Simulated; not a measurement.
# Cd4P6Cu2, PBE: a self-consistent calculation at fixed positions

Program: an electronic-structure code (development build), plane waves with its own PAW datasets. The cell is a known structure type with other elements put in, then strained and with its atoms displaced. It was generated, and needn't be a real material.

## Input

Lengths are in Å, energies in eV and positions fractional. Keys for the starting density, mixing and convergence are left out.

```yaml
crystal:
  lattice:
    - [3.791847, 4.278506, 0.014451]
    - [3.781156, -4.269004, 0.009658]
    - [1.240916, -0.002325, -6.981639]
  atoms:
    - { symbol: Cd, position: [0.148161, 0.855648, 0.991911] }
    - { symbol: Cd, position: [0.842855, 0.152133, 0.494402] }
    - { symbol: Cd, position: [0.655285, 0.385462, 0.92642] }
    - { symbol: Cd, position: [0.338401, 0.638164, 0.413475] }
    - { symbol: P, position: [0.174774, 0.12422, 0.707503] }
    - { symbol: P, position: [0.118757, 0.165148, 0.196636] }
    - { symbol: P, position: [0.043988, 0.457635, 0.998507] }
    - { symbol: P, position: [0.460088, 0.044194, 0.482643] }
    - { symbol: P, position: [0.421842, 0.341342, 0.211448] }
    - { symbol: P, position: [0.351523, 0.425736, 0.717751] }
    - { symbol: Cu, position: [0.631336, 0.875822, 0.925684] }
    - { symbol: Cu, position: [0.889984, 0.624177, 0.435582] }
kpoints:
  mp_grid: { grid: [3, 3, 3], shift: [0.5, 0.0, 0.0] }
magnetization:
  spin_polarized: false
scf:
  occupations: { method: fermi_dirac }
  lower_state_search: "off"
hamiltonian:
  pseudopotentials: { kind: paw }
  xc: pbe
basis:
  ecutwfc: 420
```

## Result

- Free energy: -50794.9661 eV per cell, -4232.9138 eV per atom (its zero depends on the PAW datasets)
- Energy extrapolated to zero smearing: -50794.9427 eV per cell
- Valence electrons: 148
- k-points at the start of the run: 14
- Spin: not polarised

Electrons near each atom are the smooth valence density's integral over a sphere (radii in Å: Cd 1.40, P 1.39, Cu 1.40). The spheres may overlap, only waves up to 11 Å⁻¹ are summed, and the values aren't ionic charges.

| Atom | Electrons |
|---|---|
| Cd 1 | 19.12 |
| Cd 2 | 19.09 |
| Cd 3 | 19.15 |
| Cd 4 | 19.09 |
| P 5 | 5.18 |
| P 6 | 5.27 |
| P 7 | 4.91 |
| P 8 | 4.84 |
| P 9 | 5.23 |
| P 10 | 5.11 |
| Cu 11 | 18.17 |
| Cu 12 | 18.23 |

Long-wave Fourier components of the smooth valence density, as its integral over the cell times exp(-iG·r), in electrons:

| h k l | d, Å | Re | Im |
|---|---|---|---|
| 0 0 1 | 6.986 | 0.68 | -0.29 |
| 1 0 0 | 5.628 | 1.55 | 11.6 |
| 0 1 0 | 5.613 | -4.46 | 13.2 |
| 1 0 1 | 4.688 | -27.9 | -10.7 |
| 0 1 1 | 4.683 | 22.1 | 14.5 |
| 1 -1 0 | 4.274 | -12.4 | -1.23 |
| 1 0 -1 | 4.130 | -4.38 | 7.66 |
| 0 1 -1 | 4.122 | 6.66 | -4.36 |
| 1 1 0 | 3.730 | 22.7 | 0.87 |
| 1 -1 -1 | 3.647 | 4.93 | -26.0 |
| 1 -1 1 | 3.644 | 7.08 | -20.5 |
| 1 1 1 | 3.554 | 3.69 | -8.48 |
| 0 0 2 | 3.493 | 61.5 | 46.8 |
| 1 0 2 | 3.156 | -6.28 | 7.27 |

This state isn't known to be the ground state.
